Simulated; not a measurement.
# CdYb, PBE: a self-consistent calculation at fixed positions

Program: an electronic-structure code (development build), plane waves with its own PAW datasets. The cell is a known structure type with other elements put in, then strained and with its atoms displaced. It was generated, and needn't be a real material.

## Input

Lengths are in Å, energies in eV and positions fractional. Keys for the starting density, mixing and convergence are left out.

```yaml
crystal:
  lattice:
    - [3.982264, 0.006063, -0.010876]
    - [0.006063, 3.990871, 0.008544]
    - [-0.010876, 0.008544, 3.972006]
  atoms:
    - { symbol: Cd, position: [0.557891, 0.493782, 0.46152] }
    - { symbol: Yb, position: [0.994697, 0.974484, 0.989745] }
kpoints:
  mp_grid: { grid: [5, 5, 5], shift: [0.5, 0.5, 0.0] }
magnetization:
  spin_polarized: false
scf:
  occupations: { method: fermi_dirac }
  lower_state_search: "off"
hamiltonian:
  pseudopotentials: { kind: paw }
  xc: pbe
basis:
  ecutwfc: 420
```

## Result

- Free energy: -22050.0498 eV per cell, -11025.0249 eV per atom (its zero depends on the PAW datasets)
- Energy extrapolated to zero smearing: -22049.9945 eV per cell
- Valence electrons: 44
- k-points at the start of the run: 63
- Spin: not polarised

Electrons near each atom are the smooth valence density's integral over a sphere (radii in Å: Cd 1.40, Yb 1.40). The spheres may overlap, only waves up to 11 Å⁻¹ are summed, and the values aren't ionic charges.

| Atom | Electrons |
|---|---|
| Cd 1 | 18.70 |
| Yb 2 | 21.92 |

Long-wave Fourier components of the smooth valence density, as the integral over the cell of the density times exp(-iG·r), in electrons:

| h k l | d, Å | Re | Im |
|---|---|---|---|
| 0 1 0 | 3.991 | 2.84 | 2.40 |
| 1 0 0 | 3.982 | 4.09 | 6.26 |
| 0 0 1 | 3.972 | 3.50 | -2.57 |
| 1 1 0 | 2.823 | 27.7 | -1.06 |
| 0 1 1 | 2.821 | 27.8 | 7.09 |
| 1 0 -1 | 2.820 | 26.4 | -7.81 |
| 1 -1 0 | 2.815 | 27.5 | -7.04 |
| 0 1 -1 | 2.809 | 28.2 | -1.07 |
| 1 0 1 | 2.804 | 28.4 | -0.02 |
| 1 -1 -1 | 2.304 | 4.90 | 3.85 |
| 1 1 -1 | 2.302 | 4.57 | 7.54 |
| 1 1 1 | 2.300 | 2.58 | 4.39 |
| 1 -1 1 | 2.289 | 3.10 | 0.86 |
| 0 2 0 | 1.995 | 20.5 | 4.48 |

This state isn't known to be the ground state.
